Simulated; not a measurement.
# Pb2F2Br2Cl, PBE: a self-consistent calculation at fixed positions

Program: an electronic-structure code (development build), plane waves with its own PAW datasets. The cell is a crystal's, with a point defect. It was generated, and needn't be a real material.

## Input

Lengths are in Å, energies in eV and positions fractional. Keys for the starting density, mixing and convergence are left out.

```yaml
crystal:
  lattice:
    - [4.318145, -0.010359, 0.082628]
    - [-0.010359, 4.304049, 0.002285]
    - [0.150035, 0.00415, 7.792857]
  atoms:
    - { symbol: Pb, position: [0.985206, 0.552013, 0.203731] }
    - { symbol: Pb, position: [0.508177, 0.00588, 0.77772] }
    - { symbol: F, position: [0.989866, 0.06497, 0.019804] }
    - { symbol: F, position: [0.507644, 0.559301, 0.994124] }
    - { symbol: Br, position: [0.044397, 0.454122, 0.636562] }
    - { symbol: Br, position: [0.547846, 0.022012, 0.330244] }
    - { symbol: Cl, position: [0.048053, 0.984217, 0.541808] }
kpoints:
  mp_grid: { grid: [4, 4, 3], shift: [0.5, 0.0, 0.5] }
magnetization:
  spin_polarized: false
scf:
  occupations: { method: fermi_dirac }
  lower_state_search: "off"
hamiltonian:
  pseudopotentials: { kind: paw }
  xc: pbe
basis:
  ecutwfc: 420
```

## Result

- Free energy: -32074.8012 eV per cell, -4582.1145 eV per atom (its zero depends on the PAW datasets)
- Energy extrapolated to zero smearing: -32074.7644 eV per cell
- Valence electrons: 63
- k-points at the start of the run: 24
- Spin: not polarised

Electrons near each atom are the smooth valence density's integral over a sphere (radii in Å: Pb 1.40, F 0.96, Br 1.40, Cl 1.28). The spheres may overlap, only waves up to 11 Å⁻¹ are summed, and the values aren't ionic charges.

| Atom | Electrons |
|---|---|
| Pb 1 | 11.73 |
| Pb 2 | 11.76 |
| F 3 | 6.63 |
| F 4 | 6.63 |
| Br 5 | 6.38 |
| Br 6 | 6.17 |
| Cl 7 | 6.54 |

Long-wave Fourier components of the smooth valence density, as its integral over the cell times exp(-iG·r), in electrons:

| h k l | d, Å | Re | Im |
|---|---|---|---|
| 0 0 1 | 7.789 | 6.27 | 0.55 |
| 1 0 0 | 4.316 | 4.63 | 0.77 |
| 0 1 0 | 4.304 | 5.67 | 1.15 |
| 0 0 2 | 3.894 | -3.17 | -5.83 |
| 1 0 1 | 3.838 | -1.20 | -8.72 |
| 0 1 1 | 3.769 | -1.79 | 12.0 |
| 0 1 -1 | 3.765 | -7.74 | -9.81 |
| 1 0 -1 | 3.715 | -6.28 | 13.4 |
| 1 -1 0 | 3.055 | -6.37 | 2.02 |
| 1 1 0 | 3.040 | -6.63 | -1.16 |
| 1 0 2 | 2.948 | 2.71 | -16.2 |
| 0 1 2 | 2.889 | 0.92 | 6.33 |
| 0 1 -2 | 2.886 | 0.11 | -8.69 |
| 1 -1 1 | 2.870 | 3.63 | 3.72 |

This state isn't known to be the ground state.
